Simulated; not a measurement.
# BiAu2Dy, PBE: a self-consistent calculation at fixed positions

Program: an electronic-structure code (development build), plane waves with its own PAW datasets. The cell is a known structure type with other elements put in, then strained and with its atoms displaced. It was generated, and needn't be a real material.

## Input

Lengths are in Å, energies in eV and positions fractional. Keys for the starting density, mixing and convergence are left out.

```yaml
crystal:
  lattice:
    - [0.003636, 3.462026, 3.470666]
    - [3.488059, -0.013298, 3.487599]
    - [3.474334, 3.465234, 0.000427]
  atoms:
    - { symbol: Bi, position: [0.487268, 0.531072, 0.543253] }
    - { symbol: Au, position: [0.277923, 0.210203, 0.309922] }
    - { symbol: Au, position: [0.788789, 0.68788, 0.735454] }
    - { symbol: Dy, position: [0.0141, 0.020884, 0.965021] }
kpoints:
  mp_grid: { grid: [5, 5, 5], shift: [0.0, 0.0, 0.5] }
magnetization:
  spin_polarized: false
scf:
  occupations: { method: fermi_dirac }
  lower_state_search: "off"
hamiltonian:
  pseudopotentials: { kind: paw }
  xc: pbe
basis:
  ecutwfc: 420
```

## Result

- Free energy: -49298.0650 eV per cell, -12324.5163 eV per atom (its zero depends on the PAW datasets)
- Energy extrapolated to zero smearing: -49297.6768 eV per cell
- Valence electrons: 73
- k-points at the start of the run: 63
- Spin: not polarised

Electrons near each atom are the smooth valence density's integral over a sphere (radii in Å: Bi 1.40, Au 1.40, Dy 1.40). The spheres may overlap, only waves up to 11 Å⁻¹ are summed, and the values aren't ionic charges.

| Atom | Electrons |
|---|---|
| Bi 1 | 13.00 |
| Au 2 | 18.01 |
| Au 3 | 18.04 |
| Dy 4 | 18.10 |

Long-wave Fourier components of the smooth valence density, as its integral over the cell times exp(-iG·r), in electrons:

| h k l | d, Å | Re | Im |
|---|---|---|---|
| 0 1 0 | 4.031 | 3.03 | -0.65 |
| 1 1 1 | 4.010 | 13.3 | 3.60 |
| 0 0 1 | 4.010 | -1.70 | 6.98 |
| 1 0 0 | 4.005 | 5.81 | -2.35 |
| 0 1 1 | 3.479 | -2.71 | -7.27 |
| 1 1 0 | 3.479 | -3.49 | -7.04 |
| 1 0 1 | 3.470 | -1.45 | 9.04 |
| 1 2 1 | 2.466 | 33.1 | 0.37 |
| 0 1 -1 | 2.463 | 33.1 | 5.19 |
| 1 -1 0 | 2.461 | 33.0 | -7.48 |
| 1 0 -1 | 2.454 | 34.2 | -2.39 |
| 1 1 2 | 2.454 | 31.7 | -4.24 |
| 2 1 1 | 2.451 | 34.5 | -7.19 |
| 1 2 0 | 2.103 | 5.55 | -1.04 |

This state isn't known to be the ground state.
